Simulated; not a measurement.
# AgHg2Ti, a composed functional: a self-consistent calculation at fixed positions

Program: an electronic-structure code (development build), plane waves with its own PAW datasets. The cell is a known structure type with other elements put in, then strained and with its atoms displaced. It was generated, and needn't be a real material.

## Input

Lengths are in Å, energies in eV and positions fractional. Keys for the starting density, mixing and convergence are left out.

```yaml
crystal:
  lattice:
    - [0.067032, 3.325042, 3.308613]
    - [3.267221, 0.031841, 3.343803]
    - [3.215862, 3.308874, 0.0832]
  atoms:
    - { symbol: Ag, position: [0.556193, 0.528258, 0.414352] }
    - { symbol: Hg, position: [0.785101, 0.8067, 0.687365] }
    - { symbol: Hg, position: [0.98408, 0.99768, 0.009302] }
    - { symbol: Ti, position: [0.244832, 0.254802, 0.268801] }
kpoints:
  mp_grid: { grid: [3, 3, 3], shift: [0, 0, 0] }
magnetization:
  spin_polarized: false
scf:
  occupations: { method: methfessel_paxton, width: 0.0281 }
hamiltonian:
  pseudopotentials: { kind: paw }
  xc:
    exchange: hjs_pbesol
    correlation: pbesol
    exx: { coeff: 0.341, omega: 0.29 }
basis:
  ecutwfc: 420
```

## Result

The hybrid ran on the mesh above. Its free energy and density were then corrected to a 5×5×5 mesh, by adding the change that a PBEsol run showed between the two meshes.

- Free energy: -37480.9199 eV per cell, -9370.2300 eV per atom (its zero depends on the PAW datasets)
- Valence electrons: 71
- k-points at the start of the run: 14
- Spin: not polarised

Electrons near each atom are the smooth valence density's integral over a sphere (radii in Å: Ag 1.40, Hg 1.40, Ti 1.40). The spheres may overlap, only waves up to 11 Å⁻¹ are summed, and the values aren't ionic charges.

| Atom | Electrons |
|---|---|
| Ag 1 | 18.35 |
| Hg 2 | 18.87 |
| Hg 3 | 18.94 |
| Ti 4 | 10.74 |

Long-wave Fourier components of the smooth valence density, as its integral over the cell times exp(-iG·r), in electrons:

| h k l | d, Å | Re | Im |
|---|---|---|---|
| 1 1 1 | 3.839 | -1.56 | -5.37 |
| 0 1 0 | 3.790 | 5.25 | 8.09 |
| 1 0 0 | 3.734 | 4.42 | 12.3 |
| 0 0 1 | 3.710 | -4.47 | -3.08 |
| 1 0 1 | 3.301 | 5.76 | 1.42 |
| 1 1 0 | 3.283 | 5.99 | 1.98 |
| 0 1 1 | 3.206 | 4.94 | 4.76 |
| 2 1 1 | 2.345 | 33.7 | -6.21 |
| 1 2 1 | 2.337 | 33.5 | -6.81 |
| 0 1 -1 | 2.311 | 29.5 | -11.8 |
| 1 1 2 | 2.305 | 32.7 | 5.81 |
| 1 -1 0 | 2.295 | 34.0 | 0.69 |
| 1 0 -1 | 2.253 | 28.0 | -10.6 |
| 2 2 1 | 2.005 | 5.21 | 6.36 |

This state isn't known to be the ground state.
